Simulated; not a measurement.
# O4F4Sb4, r2SCAN with spin-orbit coupling: a self-consistent calculation at fixed positions

Program: an electronic-structure code (development build), plane waves with its own PAW datasets. The cell matches entry 1528321 of the Crystallography Open Database, at 1.029 times its volume per atom.

## Input

Lengths are in Å, energies in eV and positions fractional. Keys for the starting density, mixing and convergence are left out.

```yaml
crystal:
  lattice:
    - [8.958129, 0.0, 0.0]
    - [0.0, 4.138327, 0.0]
    - [0.0, 0.0, 5.535605]
  atoms:
    - { symbol: O, position: [0.0542, 0.75, 0.0903] }
    - { symbol: O, position: [0.4458, 0.25, 0.5903] }
    - { symbol: O, position: [0.5542, 0.75, 0.4097] }
    - { symbol: O, position: [0.9458, 0.25, 0.9097] }
    - { symbol: F, position: [0.2662, 0.25, 0.0473] }
    - { symbol: F, position: [0.2338, 0.75, 0.5473] }
    - { symbol: F, position: [0.7662, 0.25, 0.4527] }
    - { symbol: F, position: [0.7338, 0.75, 0.9527] }
    - { symbol: Sb, position: [0.07071, 0.25, 0.21242] }
    - { symbol: Sb, position: [0.42929, 0.75, 0.71242] }
    - { symbol: Sb, position: [0.57071, 0.25, 0.28758] }
    - { symbol: Sb, position: [0.92929, 0.75, 0.78758] }
kpoints:
  mp_grid: { grid: [2, 4, 3], shift: [0.0, 0.5, 0.5] }
magnetization:
  noncollinear: true
  spin_orbit: true
scf:
  occupations: { method: gaussian, width: 0.0549 }
hamiltonian:
  pseudopotentials: { kind: paw_fr }
  xc: r2scan
basis:
  ecutwfc: 500
```

## Result

- Free energy: -31467.0901 eV per cell, -2622.2575 eV per atom (its zero depends on the PAW datasets)
- Energy extrapolated to zero smearing: -31467.0901 eV per cell
- Valence electrons: 112
- k-points at the start of the run: 8
- Spin: spinor wavefunctions, with every site's spin moment under 0.01 μB

Electrons near each atom are the smooth valence density's integral over a sphere (radii in Å: O 0.95, F 0.96, Sb 1.40). The spheres may overlap, only waves up to 11 Å⁻¹ are summed, and the values aren't ionic charges.

| Atom | Electrons |
|---|---|
| O 1 | 5.76 |
| O 2 | 5.76 |
| O 3 | 5.76 |
| O 4 | 5.76 |
| F 5 | 6.74 |
| F 6 | 6.74 |
| F 7 | 6.74 |
| F 8 | 6.74 |
| Sb 9 | 13.17 |
| Sb 10 | 13.17 |
| Sb 11 | 13.17 |
| Sb 12 | 13.17 |

Long-wave Fourier components of the smooth valence density, as its integral over the cell times exp(-iG·r), in electrons:

| h k l | d, Å | Re | Im |
|---|---|---|---|
| 1 0 1 | 4.709 | 24.1 | 0.00 |
| 1 0 -1 | 4.709 | 24.1 | 0.00 |
| 2 0 0 | 4.479 | 20.2 | 0.00 |
| 2 0 1 | 3.482 | -34.6 | 0.00 |
| 2 0 -1 | 3.482 | 34.6 | 0.00 |
| 0 1 1 | 3.314 | -33.1 | 0.00 |
| 0 1 -1 | 3.314 | 33.1 | 0.00 |
| 1 1 1 | 3.108 | -19.4 | 0.00 |
| 1 1 -1 | 3.108 | -19.4 | 0.00 |
| 1 -1 1 | 3.108 | 19.4 | 0.00 |
| 1 -1 -1 | 3.108 | 19.4 | 0.00 |
| 2 1 0 | 3.040 | -11.6 | 0.00 |
| 2 -1 0 | 3.040 | 11.6 | 0.00 |
| 0 0 2 | 2.768 | -4.49 | 0.00 |

This state isn't known to be the ground state.
